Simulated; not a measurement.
# Co4Lu2Si8, r2SCAN: a self-consistent calculation at fixed positions

Program: an electronic-structure code (development build), plane waves with its own PAW datasets. The cell is a slab in vacuum. It was generated, and needn't be a real material.

## Input

Lengths are in Å, energies in eV and positions fractional. Keys for the starting density, mixing and convergence are left out.

```yaml
crystal:
  lattice:
    - [3.528003, 0.0, 0.0]
    - [-2.089163, -7.920189, 0.0]
    - [0.0, 0.0, 23.6678672]
  atoms:
    - { symbol: Co, position: [0.161872, 0.38617, 0.3878884] }
    - { symbol: Co, position: [0.133546, 0.513444, 0.53518859] }
    - { symbol: Co, position: [0.79503, 0.731164, 0.44215312] }
    - { symbol: Co, position: [0.82523, 0.85938, 0.58450736] }
    - { symbol: Lu, position: [0.476929, 0.062605, 0.41664318] }
    - { symbol: Lu, position: [0.508561, 0.195592, 0.55361446] }
    - { symbol: Si, position: [0.438222, 0.751506, 0.35913671] }
    - { symbol: Si, position: [0.369586, 0.868625, 0.50091815] }
    - { symbol: Si, position: [0.628874, 0.357699, 0.46271156] }
    - { symbol: Si, position: [0.663374, 0.517278, 0.60979262] }
    - { symbol: Si, position: [0.877948, 8.1e-05, 0.49713569] }
    - { symbol: Si, position: [0.940525, 0.161326, 0.64086329] }
    - { symbol: Si, position: [0.03317, 0.223261, 0.47627604] }
    - { symbol: Si, position: [0.016035, 0.374865, 0.62199547] }
kpoints:
  mp_grid: { grid: [5, 3, 1], shift: [0.5, 0.5, 0.0] }
magnetization:
  spin_polarized: false
scf:
  occupations: { method: fermi_dirac, width: 0.0202 }
  lower_state_search: "off"
hamiltonian:
  pseudopotentials: { kind: paw }
  xc: r2scan
efield:
  axis: 3
  dipole_correction: true
basis:
  ecutwfc: 500
```

## Result

- Free energy: -55106.1569 eV per cell, -3936.1541 eV per atom (its zero depends on the PAW datasets)
- Energy extrapolated to zero smearing: -55106.1483 eV per cell
- Valence electrons: 150
- k-points at the start of the run: 8
- Spin: not polarised

Electrons near each atom are the smooth valence density's integral over a sphere (radii in Å: Co 1.39, Lu 1.40, Si 1.40). The spheres may overlap, only waves up to 11 Å⁻¹ are summed, and the values aren't ionic charges.

| Atom | Electrons |
|---|---|
| Co 1 | 16.29 |
| Co 2 | 16.58 |
| Co 3 | 16.50 |
| Co 4 | 16.28 |
| Lu 5 | 23.35 |
| Lu 6 | 23.53 |
| Si 7 | 2.89 |
| Si 8 | 4.24 |
| Si 9 | 4.18 |
| Si 10 | 3.81 |
| Si 11 | 5.16 |
| Si 12 | 3.80 |
| Si 13 | 5.10 |
| Si 14 | 4.76 |

Long-wave Fourier components of the smooth valence density, as its integral over the cell times exp(-iG·r), in electrons:

| h k l | d, Å | Re | Im |
|---|---|---|---|
| 0 0 1 | 23.668 | -131 | -5.21 |
| 0 0 2 | 11.834 | 82.9 | 7.19 |
| 0 1 0 | 7.920 | 9.67 | -16.6 |
| 0 0 3 | 7.889 | -26.6 | -3.94 |
| 0 1 1 | 7.511 | -8.98 | 13.9 |
| 0 1 -1 | 7.511 | -9.12 | 13.8 |
| 0 1 2 | 6.582 | 6.49 | -5.53 |
| 0 1 -2 | 6.582 | 7.03 | -8.20 |
| 0 0 4 | 5.917 | -18.3 | -4.39 |
| 0 1 3 | 5.590 | 0.43 | -5.24 |
| 0 1 -3 | 5.590 | -4.31 | 3.89 |
| 0 1 4 | 4.740 | -14.2 | 14.0 |
| 0 1 -4 | 4.740 | 2.93 | -3.57 |
| 0 0 5 | 4.734 | 42.5 | 15.2 |

This state isn't known to be the ground state.
